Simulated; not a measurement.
# Ca2Au2Br2, r2SCAN with spin-orbit coupling: a self-consistent calculation at fixed positions

Program: an electronic-structure code (development build), plane waves with its own PAW datasets. The cell is a known structure type with other elements put in, at an estimated volume. It was generated, and needn't be a real material.

## Input

Lengths are in Å, energies in eV and positions fractional. Keys for the starting density, mixing and convergence are left out.

```yaml
crystal:
  lattice:
    - [4.216797, 0.0, 0.0]
    - [0.0, 4.216797, 0.0]
    - [0.0, 0.0, 7.741732]
  atoms:
    - { symbol: Ca, position: [0.25, 0.25, 0.15763] }
    - { symbol: Ca, position: [0.75, 0.75, 0.84237] }
    - { symbol: Au, position: [0.75, 0.25, 0.0] }
    - { symbol: Au, position: [0.25, 0.75, 0.0] }
    - { symbol: Br, position: [0.25, 0.25, 0.64087] }
    - { symbol: Br, position: [0.75, 0.75, 0.35913] }
kpoints:
  mp_grid: { grid: [4, 4, 3], shift: [0.5, 0.5, 0.0] }
magnetization:
  noncollinear: true
  spin_orbit: true
scf:
  occupations: { method: fermi_dirac }
hamiltonian:
  pseudopotentials: { kind: paw_fr }
  xc: r2scan
basis:
  ecutwfc: 500
```

## Result

- Free energy: -35499.3579 eV per cell, -5916.5597 eV per atom (its zero depends on the PAW datasets)
- Energy extrapolated to zero smearing: -35499.3575 eV per cell
- Valence electrons: 72
- k-points at the start of the run: 6
- Spin: spinor wavefunctions, with every site's spin moment under 0.01 μB

Electrons near each atom are the smooth valence density's integral over a sphere (radii in Å: Ca 1.40, Au 1.40, Br 1.40). The spheres may overlap, only waves up to 11 Å⁻¹ are summed, and the values aren't ionic charges.

| Atom | Electrons |
|---|---|
| Ca 1 | 9.14 |
| Ca 2 | 9.14 |
| Au 3 | 18.32 |
| Au 4 | 18.32 |
| Br 5 | 6.06 |
| Br 6 | 6.06 |

Long-wave Fourier components of the smooth valence density, as its integral over the cell times exp(-iG·r), in electrons:

| h k l | d, Å | Re | Im |
|---|---|---|---|
| 0 0 1 | 7.742 | 37.0 | 0.00 |
| 0 0 2 | 3.871 | 21.3 | 0.00 |
| 0 1 1 | 3.703 | -4.74 | 0.00 |
| 0 1 -1 | 3.703 | 4.74 | 0.00 |
| 1 0 1 | 3.703 | -4.74 | 0.00 |
| 1 0 -1 | 3.703 | 4.74 | 0.00 |
| 1 1 0 | 2.982 | 6.59 | 0.00 |
| 1 -1 0 | 2.982 | -6.59 | 0.00 |
| 0 1 2 | 2.852 | -15.1 | 0.00 |
| 0 1 -2 | 2.852 | 15.1 | 0.00 |
| 1 0 2 | 2.852 | -15.1 | 0.00 |
| 1 0 -2 | 2.852 | 15.1 | 0.00 |
| 1 1 1 | 2.783 | 19.2 | 0.00 |
| 1 1 -1 | 2.783 | 19.2 | 0.00 |

This state isn't known to be the ground state.
